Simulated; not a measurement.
# TbSi2Au2, r2SCAN: a self-consistent calculation at fixed positions

Program: an electronic-structure code (development build), plane waves with its own PAW datasets. The cell is a known structure type with other elements put in, then strained and with its atoms displaced. It was generated, and needn't be a real material.

## Input

Lengths are in Å, energies in eV and positions fractional. Keys for the starting density, mixing and convergence are left out.

```yaml
crystal:
  lattice:
    - [-0.091735, 4.018169, -0.00776]
    - [4.236949, -0.091735, 0.081527]
    - [1.966773, 1.973291, -5.237898]
  atoms:
    - { symbol: Tb, position: [0.995436, 0.018543, 0.022251] }
    - { symbol: Si, position: [0.372938, 0.383541, 0.218671] }
    - { symbol: Si, position: [0.598085, 0.627771, 0.80927] }
    - { symbol: Au, position: [0.6719, 0.28196, 0.483829] }
    - { symbol: Au, position: [0.318079, 0.838619, 0.477261] }
kpoints:
  mp_grid: { grid: [5, 5, 4], shift: [0.0, 0.5, 0.0] }
magnetization:
  spin_polarized: false
scf:
  occupations: { method: fermi_dirac, width: 0.0236 }
  lower_state_search: standard
hamiltonian:
  pseudopotentials: { kind: paw }
  xc: r2scan
basis:
  ecutwfc: 500
```

## Result

- Free energy: -37557.0586 eV per cell, -7511.4117 eV per atom (its zero depends on the PAW datasets)
- Energy extrapolated to zero smearing: -37557.0555 eV per cell
- Valence electrons: 65
- k-points at the start of the run: 51
- Spin: not polarised

Electrons near each atom are the smooth valence density's integral over a sphere (radii in Å: Tb 1.40, Si 1.40, Au 1.40). The spheres may overlap, only waves up to 11 Å⁻¹ are summed, and the values aren't ionic charges.

| Atom | Electrons |
|---|---|
| Tb 1 | 16.83 |
| Si 2 | 4.15 |
| Si 3 | 3.58 |
| Au 4 | 18.35 |
| Au 5 | 18.34 |

Long-wave Fourier components of the smooth valence density, as its integral over the cell times exp(-iG·r), in electrons:

| h k l | d, Å | Re | Im |
|---|---|---|---|
| 0 0 1 | 5.272 | -14.8 | -6.26 |
| 0 1 0 | 3.981 | 15.7 | -3.38 |
| 0 1 1 | 3.875 | 5.68 | -1.97 |
| 1 0 1 | 3.756 | 21.9 | 0.28 |
| 1 0 0 | 3.749 | -1.52 | -0.25 |
| 1 -1 0 | 2.979 | -7.03 | -7.06 |
| 1 1 1 | 2.850 | -5.23 | 1.52 |
| 0 1 -1 | 2.757 | 7.78 | 2.37 |
| 0 1 2 | 2.653 | 12.7 | -4.47 |
| 1 0 2 | 2.648 | 2.29 | -4.97 |
| 1 0 -1 | 2.641 | 20.3 | 0.96 |
| 0 0 2 | 2.636 | 28.9 | 2.38 |
| 1 -1 1 | 2.627 | 27.8 | 10.2 |
| 1 -1 -1 | 2.562 | 28.4 | 8.38 |

This state isn't known to be the ground state.
